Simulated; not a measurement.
# Al2Au2, r2SCAN: a self-consistent calculation at fixed positions

Program: an electronic-structure code (development build), plane waves with its own PAW datasets. The cell is a known structure type with other elements put in, then strained and with its atoms displaced. It was generated, and needn't be a real material.

## Input

Lengths are in Å, energies in eV and positions fractional. Keys for the starting density, mixing and convergence are left out.

```yaml
crystal:
  lattice:
    - [2.972967, 0.000382, -0.000833]
    - [-1.486153, 2.574147, 0.00293]
    - [-1.488884, 0.866663, 8.972578]
  atoms:
    - { symbol: Al, position: [0.531137, 0.644871, 0.149966] }
    - { symbol: Al, position: [0.696966, 0.398846, 0.901927] }
    - { symbol: Au, position: [0.830845, 0.053941, 0.621164] }
    - { symbol: Au, position: [0.16065, 0.826998, 0.368035] }
kpoints:
  mp_grid: { grid: [7, 7, 2], shift: [0.5, 0.5, 0.5] }
magnetization:
  spin_polarized: false
scf:
  occupations: { method: gaussian, width: 0.1197 }
  lower_state_search: "off"
hamiltonian:
  pseudopotentials: { kind: paw }
  xc: r2scan
basis:
  ecutwfc: 500
```

## Result

- Free energy: -27407.9603 eV per cell, -6851.9901 eV per atom (its zero depends on the PAW datasets)
- Energy extrapolated to zero smearing: -27407.9528 eV per cell
- Valence electrons: 44
- k-points at the start of the run: 49
- Spin: not polarised

Electrons near each atom are the smooth valence density's integral over a sphere (radii in Å: Al 1.40, Au 1.40). The spheres may overlap, only waves up to 11 Å⁻¹ are summed, and the values aren't ionic charges.

| Atom | Electrons |
|---|---|
| Al 1 | 2.26 |
| Al 2 | 1.95 |
| Au 3 | 17.85 |
| Au 4 | 18.04 |

Long-wave Fourier components of the smooth valence density, as its integral over the cell times exp(-iG·r), in electrons:

| h k l | d, Å | Re | Im |
|---|---|---|---|
| 0 0 1 | 8.971 | -21.5 | -1.43 |
| 0 0 2 | 4.486 | -0.57 | -0.10 |
| 0 0 3 | 2.990 | 16.5 | 2.09 |
| 1 0 0 | 2.563 | 10.0 | 0.47 |
| 1 -1 -1 | 2.563 | 15.3 | -6.10 |
| 0 1 0 | 2.562 | 13.9 | 5.58 |
| 0 1 1 | 2.529 | -1.11 | -0.43 |
| 1 0 -1 | 2.529 | 5.01 | -0.01 |
| 1 -1 0 | 2.528 | -3.19 | 1.15 |
| 1 -1 -2 | 2.405 | -16.6 | 7.34 |
| 1 0 1 | 2.405 | -18.0 | -1.06 |
| 0 1 -1 | 2.403 | -17.5 | -6.16 |
| 0 1 2 | 2.324 | -10.8 | -5.13 |
| 1 0 -2 | 2.322 | -15.5 | 0.66 |

This state isn't known to be the ground state.
